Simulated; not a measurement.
# TiCl3Rb, LDA +U: a self-consistent calculation at fixed positions

Program: an electronic-structure code (development build), plane waves with its own PAW datasets. The cell is a known structure type with other elements put in, at an estimated volume. It was generated, and needn't be a real material.

## Input

Lengths are in Å, energies in eV and positions fractional. Keys for the starting density, mixing and convergence are left out.

```yaml
crystal:
  lattice:
    - [5.13594508, 0.0, 0.0]
    - [0.0, 5.13594508, 0.0]
    - [0.0, 0.0, 5.13594508]
  atoms:
    - { symbol: Ti, position: [0.0, 0.0, 0.0], spin: 2.0 }
    - { symbol: Cl, position: [0.5, 0.0, 0.0] }
    - { symbol: Cl, position: [0.0, 0.5, 0.0] }
    - { symbol: Cl, position: [0.0, 0.0, 0.5] }
    - { symbol: Rb, position: [0.5, 0.5, 0.5] }
kpoints:
  mp_grid: { grid: [4, 4, 4], shift: [0.5, 0.5, 0.5] }
magnetization:
  spin_polarized: true
scf:
  occupations: { method: fermi_dirac, width: 0.0282 }
hamiltonian:
  pseudopotentials: { kind: paw }
  xc: lda
  hubbard:
    projectors: all-electron-ortho-atomic
    sites: [{ species: Ti, l: d, u_eff: 3.21 }]
basis:
  ecutwfc: 420
```

## Result

- Free energy: -8759.6433 eV per cell, -1751.9287 eV per atom (its zero depends on the PAW datasets)
- Energy extrapolated to zero smearing: -8759.6433 eV per cell
- Valence electrons: 42
- k-points at the start of the run: 32 (the crystal's symmetry wasn't imposed)
- Spin: collinear
- Total spin moment of the cell: about 2.0 μB

Electrons near each atom are the smooth valence density's integral over a sphere (radii in Å: Ti 1.40, Cl 1.28, Rb 1.40). The spheres may overlap, only waves up to 11 Å⁻¹ are summed, and the values aren't ionic charges. The spin moments are the program's own, from other spheres that don't overlap.

| Atom | Electrons | Spin moment, μB |
|---|---|---|
| Ti 1 | 10.68 | 1.57 |
| Cl 2 | 6.23 | 0.01 |
| Cl 3 | 6.23 | 0.01 |
| Cl 4 | 6.23 | 0.01 |
| Rb 5 | 7.41 | 0.00 |

Eigenvalues of the Hubbard occupation matrices (spin up; spin down):

- Ti 1 3d: 0.06 0.13 0.13 0.99 0.99; 0.04 0.04 0.04 0.11 0.11

Long-wave Fourier components of the smooth valence density, as the integral over the cell of the density times exp(-iG·r), in electrons:

| h k l | d, Å | Re | Im |
|---|---|---|---|
| 0 0 1 | 5.136 | 8.72 | 0.00 |
| 0 1 0 | 5.136 | 8.72 | 0.00 |
| 1 0 0 | 5.136 | 8.72 | 0.00 |
| 0 1 1 | 3.632 | 8.87 | 0.00 |
| 0 1 -1 | 3.632 | 8.97 | 0.00 |
| 1 0 1 | 3.632 | 8.87 | 0.00 |
| 1 0 -1 | 3.632 | 8.97 | 0.00 |
| 1 1 0 | 3.632 | 8.97 | 0.00 |
| 1 -1 0 | 3.632 | 8.87 | 0.00 |
| 1 1 1 | 2.965 | -7.24 | 0.00 |
| 1 1 -1 | 2.965 | -7.18 | 0.00 |
| 1 -1 1 | 2.965 | -7.24 | 0.00 |
| 1 -1 -1 | 2.965 | -7.24 | 0.00 |
| 0 0 2 | 2.568 | 17.8 | 0.00 |

This state isn't known to be the ground state.
